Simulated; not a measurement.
# Rh2Sb2Al, r2SCAN: a self-consistent calculation at fixed positions

Program: an electronic-structure code (development build), plane waves with its own PAW datasets. The cell is a known structure type with other elements put in, at an estimated volume. It was generated, and needn't be a real material.

## Input

Lengths are in Å, energies in eV and positions fractional. Keys for the starting density, mixing and convergence are left out.

```yaml
crystal:
  lattice:
    - [0.0, 4.19315185, 0.0]
    - [4.19315185, 0.0, 0.0]
    - [2.09657643, 2.09657643, -5.16680277]
  atoms:
    - { symbol: Rh, position: [0.75, 0.25, 0.5] }
    - { symbol: Rh, position: [0.25, 0.75, 0.5] }
    - { symbol: Sb, position: [0.3725, 0.3725, 0.255] }
    - { symbol: Sb, position: [0.6275, 0.6275, 0.745] }
    - { symbol: Al, position: [0.0, 0.0, 0.0] }
kpoints:
  mp_grid: { grid: [5, 5, 4], shift: [0.5, 0.5, 0.0] }
magnetization:
  spin_polarized: false
scf:
  occupations: { method: fermi_dirac, width: 0.033 }
  lower_state_search: "off"
hamiltonian:
  pseudopotentials: { kind: paw }
  xc: r2scan
basis:
  ecutwfc: 500
```

## Result

- Free energy: -26368.0428 eV per cell, -5273.6086 eV per atom (its zero depends on the PAW datasets)
- Energy extrapolated to zero smearing: -26368.0408 eV per cell
- Valence electrons: 67
- k-points at the start of the run: 33
- Spin: not polarised

Electrons near each atom are the smooth valence density's integral over a sphere (radii in Å: Rh 1.40, Sb 1.40, Al 1.40). The spheres may overlap, only waves up to 11 Å⁻¹ are summed, and the values aren't ionic charges.

| Atom | Electrons |
|---|---|
| Rh 1 | 16.77 |
| Rh 2 | 16.77 |
| Sb 3 | 13.66 |
| Sb 4 | 13.66 |
| Al 5 | 1.73 |

Long-wave Fourier components of the smooth valence density, as its integral over the cell times exp(-iG·r), in electrons:

| h k l | d, Å | Re | Im |
|---|---|---|---|
| 0 0 1 | 5.167 | -27.9 | 0.00 |
| 0 1 1 | 3.885 | -13.7 | 0.00 |
| 1 0 1 | 3.885 | -13.7 | 0.00 |
| 0 1 0 | 3.885 | -13.7 | 0.00 |
| 1 0 0 | 3.885 | -13.7 | 0.00 |
| 1 1 1 | 2.965 | -3.42 | 0.00 |
| 1 -1 0 | 2.965 | -3.42 | 0.00 |
| 0 1 2 | 2.662 | 12.0 | 0.00 |
| 0 1 -1 | 2.662 | 12.0 | 0.00 |
| 1 0 2 | 2.662 | 12.0 | 0.00 |
| 1 0 -1 | 2.662 | 12.0 | 0.00 |
| 0 0 2 | 2.583 | 3.29 | 0.00 |
| 1 1 0 | 2.572 | 18.3 | 0.00 |
| 1 1 2 | 2.572 | 18.3 | 0.00 |

This state isn't known to be the ground state.
